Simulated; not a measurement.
# AuDy2B4Ir6, PBEsol +U: a self-consistent calculation at fixed positions

Program: an electronic-structure code (development build), plane waves with its own PAW datasets. The cell is a known structure type with other elements put in, at an estimated volume. It was generated, and needn't be a real material.

## Input

Lengths are in Å, energies in eV and positions fractional. Keys for the starting density, mixing and convergence are left out.

```yaml
crystal:
  lattice:
    - [3.985945, 0.0, 0.0]
    - [-1.992972, 3.451936, 0.0]
    - [-1.992972, 1.150645, 15.945938]
  symmetry: { detect: false, time_reversal: true }
  atoms:
    - { symbol: Au, position: [0.0, 0.0, 0.0] }
    - { symbol: Dy, position: [0.43427, 0.56573, 0.30291] }
    - { symbol: Dy, position: [0.56573, 0.43427, 0.69709] }
    - { symbol: B, position: [0.135, 0.865, 0.405] }
    - { symbol: B, position: [0.865, 0.135, 0.595] }
    - { symbol: B, position: [0.73423, 0.26577, 0.20259] }
    - { symbol: B, position: [0.26577, 0.73423, 0.79741] }
    - { symbol: Ir, position: [0.68283, 0.31717, 0.04839] }
    - { symbol: Ir, position: [0.31717, 0.68283, 0.95161] }
    - { symbol: Ir, position: [0.0517, 0.9483, 0.1551] }
    - { symbol: Ir, position: [0.9483, 0.0517, 0.8449] }
    - { symbol: Ir, position: [0.81459, 0.18541, 0.44367] }
    - { symbol: Ir, position: [0.18541, 0.81459, 0.55633] }
kpoints:
  mp_grid: { grid: [5, 5, 2], shift: [0.0, 0.0, 0.0] }
magnetization:
  spin_polarized: false
scf:
  occupations: { method: methfessel_paxton, width: 0.2106 }
hamiltonian:
  pseudopotentials: { kind: paw }
  xc: pbesol
  hubbard:
    projectors: all-electron-ortho-atomic
    sites:
      - { species: Dy, l: f, u_eff: 6.94 }
      - { species: Ir, l: d, u_eff: 1.52 }
basis:
  ecutwfc: 420
```

## Result

- Free energy: -105378.0164 eV per cell, -8106.0013 eV per atom (its zero depends on the PAW datasets)
- Energy extrapolated to zero smearing: -105378.0257 eV per cell
- Valence electrons: 173
- k-points at the start of the run: 26
- Spin: not polarised

Electrons near each atom are the smooth valence density's integral over a sphere (radii in Å: Au 1.40, Dy 1.40, B 1.15, Ir 1.40). The spheres may overlap, only waves up to 11 Å⁻¹ are summed, and the values aren't ionic charges.

| Atom | Electrons |
|---|---|
| Au 1 | 19.05 |
| Dy 2 | 17.95 |
| Dy 3 | 17.95 |
| B 4 | 2.50 |
| B 5 | 2.50 |
| B 6 | 2.45 |
| B 7 | 2.45 |
| Ir 8 | 16.30 |
| Ir 9 | 16.30 |
| Ir 10 | 15.90 |
| Ir 11 | 15.90 |
| Ir 12 | 15.81 |
| Ir 13 | 15.81 |

Eigenvalues of the Hubbard occupation matrices (for one spin):

- Dy 2 4f: 0.00 0.00 0.95 0.97 0.99 0.99 0.99
- Dy 3 4f: 0.00 0.00 0.95 0.97 0.99 0.99 0.99
- Ir 8 5d: 0.76 0.76 0.80 0.80 0.86
- Ir 9 5d: 0.76 0.76 0.80 0.80 0.86
- Ir 10 5d: 0.75 0.75 0.81 0.81 0.83
- Ir 11 5d: 0.75 0.75 0.81 0.81 0.83
- Ir 12 5d: 0.72 0.72 0.82 0.83 0.83
- Ir 13 5d: 0.72 0.72 0.82 0.83 0.83

Long-wave Fourier components of the smooth valence density, as its integral over the cell times exp(-iG·r), in electrons:

| h k l | d, Å | Re | Im |
|---|---|---|---|
| 0 0 1 | 15.946 | 22.0 | 0.00 |
| 0 0 2 | 7.973 | 24.0 | 0.00 |
| 0 0 3 | 5.315 | 17.6 | 0.00 |
| 0 0 4 | 3.986 | 14.4 | 0.00 |
| 0 1 0 | 3.443 | 10.1 | 0.00 |
| 1 0 0 | 3.443 | 10.1 | 0.00 |
| 1 -1 -1 | 3.443 | 10.0 | 0.00 |
| 0 1 1 | 3.417 | 15.8 | 0.00 |
| 1 0 -1 | 3.417 | 15.8 | 0.00 |
| 1 -1 0 | 3.417 | 15.8 | 0.00 |
| 0 1 -1 | 3.317 | 12.4 | 0.00 |
| 1 0 1 | 3.317 | 12.4 | 0.00 |
| 1 -1 -2 | 3.317 | 12.4 | 0.00 |
| 0 1 2 | 3.247 | 22.1 | 0.00 |

This state isn't known to be the ground state.
